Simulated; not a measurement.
# Au2Gd2, PBE: a self-consistent calculation at fixed positions

Program: an electronic-structure code (development build), plane waves with its own PAW datasets. The cell matches entry 2310076 of the Crystallography Open Database, at 1.046 times its volume per atom.

## Input

Lengths are in Å, energies in eV and positions fractional. Keys for the starting density, mixing and convergence are left out.

```yaml
crystal:
  lattice:
    - [3.65553238, 3.65553238, 0.0]
    - [3.65553238, -3.65553238, 0.0]
    - [0.0, 0.0, 3.65553238]
  atoms:
    - { symbol: Au, position: [0.0, 0.0, 0.0] }
    - { symbol: Au, position: [0.5, 0.5, 0.0] }
    - { symbol: Gd, position: [0.0, 0.5, 0.5], spin: 7.0 }
    - { symbol: Gd, position: [0.5, 0.0, 0.5], spin: -7.0 }
kpoints:
  mp_grid: { grid: [4, 4, 5], shift: [0.0, 0.0, 0.0] }
magnetization:
  spin_polarized: true
scf:
  occupations: { method: gaussian, width: 0.0109 }
hamiltonian:
  pseudopotentials: { kind: paw }
  xc: pbe
basis:
  ecutwfc: 420
```

## Result

- Free energy: -44966.5035 eV per cell, -11241.6259 eV per atom (its zero depends on the PAW datasets)
- Energy extrapolated to zero smearing: -44966.5033 eV per cell
- Valence electrons: 74
- k-points at the start of the run: 18
- Spin: collinear
- Total spin moment of the cell: about 0.0 μB

Electrons near each atom are the smooth valence density's integral over a sphere (radii in Å: Au 1.40, Gd 1.40). The spheres may overlap, only waves up to 11 Å⁻¹ are summed, and the values aren't ionic charges. The spin moments are the program's own, from other spheres that don't overlap.

| Atom | Electrons | Spin moment, μB |
|---|---|---|
| Au 1 | 17.85 | 0.00 |
| Au 2 | 17.85 | 0.00 |
| Gd 3 | 15.68 | 7.00 |
| Gd 4 | 15.68 | -7.00 |

Long-wave Fourier components of the smooth valence density, as its integral over the cell times exp(-iG·r), in electrons:

| h k l | d, Å | Re | Im |
|---|---|---|---|
| 1 1 0 | 3.655 | 3.19 | 0.00 |
| 1 -1 0 | 3.655 | 3.19 | 0.00 |
| 0 0 1 | 3.655 | 3.17 | 0.00 |
| 0 2 0 | 2.585 | 38.1 | 0.00 |
| 1 1 1 | 2.585 | 38.1 | 0.00 |
| 1 1 -1 | 2.585 | 38.1 | 0.00 |
| 1 -1 1 | 2.585 | 38.1 | 0.00 |
| 1 -1 -1 | 2.585 | 38.1 | 0.00 |
| 2 0 0 | 2.585 | 38.1 | 0.00 |
| 0 2 1 | 2.111 | 0.88 | 0.00 |
| 0 2 -1 | 2.111 | 0.88 | 0.00 |
| 2 0 1 | 2.111 | 0.88 | 0.00 |
| 2 0 -1 | 2.111 | 0.88 | 0.00 |
| 2 2 0 | 1.828 | 23.1 | 0.00 |

This state isn't known to be the ground state.
